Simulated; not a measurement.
# ZnO4C4H4, PBE: a self-consistent calculation at fixed positions

Program: an electronic-structure code (development build), plane waves with its own PAW datasets. The cell is disordered. It was generated, and needn't be a real material.

## Input

Lengths are in Å, energies in eV and positions fractional. Keys for the starting density, mixing and convergence are left out.

```yaml
crystal:
  lattice:
    - [5.66064, -0.169531, -0.396106]
    - [0.694912, 5.42333, 0.725257]
    - [-0.593135, 0.117752, 5.06784]
  atoms:
    - { symbol: Zn, position: [0.400287, 0.922874, 0.115871] }
    - { symbol: O, position: [0.211856, 0.900544, 0.579221] }
    - { symbol: O, position: [0.170902, 0.526237, 0.278645] }
    - { symbol: C, position: [0.0124, 0.311584, 0.926974] }
    - { symbol: C, position: [0.821506, 0.62926, 0.442798] }
    - { symbol: H, position: [0.341167, 0.473381, 0.983161] }
    - { symbol: H, position: [0.166256, 0.549407, 0.674957] }
    - { symbol: H, position: [0.764288, 0.059175, 0.948462] }
    - { symbol: H, position: [0.902245, 0.776986, 0.079772] }
    - { symbol: C, position: [0.683187, 0.317403, 0.180435] }
    - { symbol: C, position: [0.420324, 0.257706, 0.643219] }
    - { symbol: O, position: [0.65298, 0.64766, 0.825659] }
    - { symbol: O, position: [0.763167, 0.01803, 0.572547] }
kpoints:
  mp_grid: { grid: [3, 4, 4], shift: [0.0, 0.0, 0.5] }
magnetization:
  spin_polarized: false
scf:
  occupations: { method: fermi_dirac }
  lower_state_search: "off"
hamiltonian:
  pseudopotentials: { kind: paw }
  xc: pbe
basis:
  ecutwfc: 420
```

## Result

- Free energy: -6613.7153 eV per cell, -508.7473 eV per atom (its zero depends on the PAW datasets)
- Energy extrapolated to zero smearing: -6613.5968 eV per cell
- Valence electrons: 56
- k-points at the start of the run: 24
- Spin: not polarised

Electrons near each atom are the smooth valence density's integral over a sphere (radii in Å: Zn 1.40, O 0.95, C 1.06, H 0.66). The spheres may overlap, only waves up to 11 Å⁻¹ are summed, and the values aren't ionic charges.

| Atom | Electrons |
|---|---|
| Zn 1 | 10.52 |
| O 2 | 5.20 |
| O 3 | 5.23 |
| C 4 | 2.86 |
| C 5 | 2.84 |
| H 6 | 0.41 |
| H 7 | 0.40 |
| H 8 | 0.43 |
| H 9 | 0.39 |
| C 10 | 2.90 |
| C 11 | 2.81 |
| O 12 | 5.20 |
| O 13 | 5.18 |

Long-wave Fourier components of the smooth valence density, as its integral over the cell times exp(-iG·r), in electrons:

| h k l | d, Å | Re | Im |
|---|---|---|---|
| 1 0 0 | 5.540 | -6.00 | -2.32 |
| 0 1 0 | 5.426 | 4.83 | 6.46 |
| 0 0 1 | 4.952 | 0.57 | -1.76 |
| 1 0 -1 | 4.126 | 0.15 | -2.44 |
| 1 1 0 | 4.123 | -4.71 | -5.24 |
| 0 1 1 | 3.985 | -0.76 | 0.96 |
| 1 -1 0 | 3.670 | -9.13 | -0.19 |
| 0 1 -1 | 3.400 | -2.17 | -1.48 |
| 1 0 1 | 3.371 | -12.8 | -0.59 |
| 1 -1 -1 | 3.359 | -4.54 | -10.1 |
| 1 1 -1 | 3.215 | -5.17 | -13.3 |
| 1 1 1 | 3.124 | -3.18 | -8.40 |
| 2 0 0 | 2.770 | -9.12 | 0.95 |
| 0 2 0 | 2.713 | 8.72 | 4.96 |

This state isn't known to be the ground state.
